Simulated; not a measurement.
# CuTaO2, ωPBEh: a self-consistent calculation at fixed positions

Program: an electronic-structure code (development build), plane waves with its own PAW datasets. The cell is a known structure type with other elements put in, then strained and with its atoms displaced. It was generated, and needn't be a real material.

## Input

Lengths are in Å, energies in eV and positions fractional. Keys for the starting density, mixing and convergence are left out.

```yaml
crystal:
  lattice:
    - [1.581368, 2.874914, -0.035308]
    - [-1.680006, 2.931862, -0.032393]
    - [-1.651605, 0.936214, 5.09288]
  atoms:
    - { symbol: Cu, position: [0.016058, 0.961334, 0.049035], spin: 1.0 }
    - { symbol: Ta, position: [0.479392, 0.035167, 0.482627], spin: 0.0 }
    - { symbol: O, position: [0.075128, 0.771654, 0.345766], spin: 0.0 }
    - { symbol: O, position: [0.853203, 0.240044, 0.662586], spin: 0.0 }
kpoints:
  mp_grid: { grid: [4, 4, 2], shift: [0, 0, 0] }
magnetization:
  spin_polarized: true
scf:
  occupations: { method: fermi_dirac }
hamiltonian:
  pseudopotentials: { kind: paw }
  xc: wpbeh
basis:
  ecutwfc: 420
```

## Result

The hybrid ran on the mesh above. Its free energy and density were then corrected to a 7×7×4 mesh, by adding the change that a PBE run showed between the two meshes.

- Free energy: -17680.8871 eV per cell, -4420.2218 eV per atom (its zero depends on the PAW datasets)
- Valence electrons: 44
- k-points at the start of the run: 20
- Spin: collinear
- Total spin moment of the cell: about 0.7 μB

Electrons near each atom are the smooth valence density's integral over a sphere (radii in Å: Cu 1.40, Ta 1.40, O 0.95). The spheres may overlap, only waves up to 11 Å⁻¹ are summed, and the values aren't ionic charges. The spin moments are the program's own, from other spheres that don't overlap.

| Atom | Electrons | Spin moment, μB |
|---|---|---|
| Cu 1 | 20.04 | 0.01 |
| Ta 2 | 11.68 | 0.25 |
| O 3 | 6.26 | 0.01 |
| O 4 | 5.86 | 0.03 |

Long-wave Fourier components of the smooth valence density, as its integral over the cell times exp(-iG·r), in electrons:

| h k l | d, Å | Re | Im |
|---|---|---|---|
| 0 0 1 | 5.102 | 0.68 | -6.14 |
| 1 1 0 | 2.863 | 14.0 | 3.80 |
| 0 1 1 | 2.830 | 14.7 | -0.70 |
| 1 0 0 | 2.749 | 14.3 | -0.75 |
| 0 1 0 | 2.708 | 19.9 | 1.96 |
| 1 1 1 | 2.692 | 20.9 | -1.86 |
| 1 0 -1 | 2.642 | 20.0 | 3.12 |
| 0 0 2 | 2.551 | 12.9 | -6.61 |
| 1 1 -1 | 2.338 | 8.95 | 3.02 |
| 0 1 2 | 2.293 | 9.35 | -3.96 |
| 1 0 1 | 2.246 | 8.86 | -5.28 |
| 0 1 -1 | 2.110 | 0.71 | 7.52 |
| 1 1 2 | 2.082 | 0.82 | -6.67 |
| 1 0 -2 | 2.080 | 0.89 | 4.54 |

This state isn't known to be the ground state.
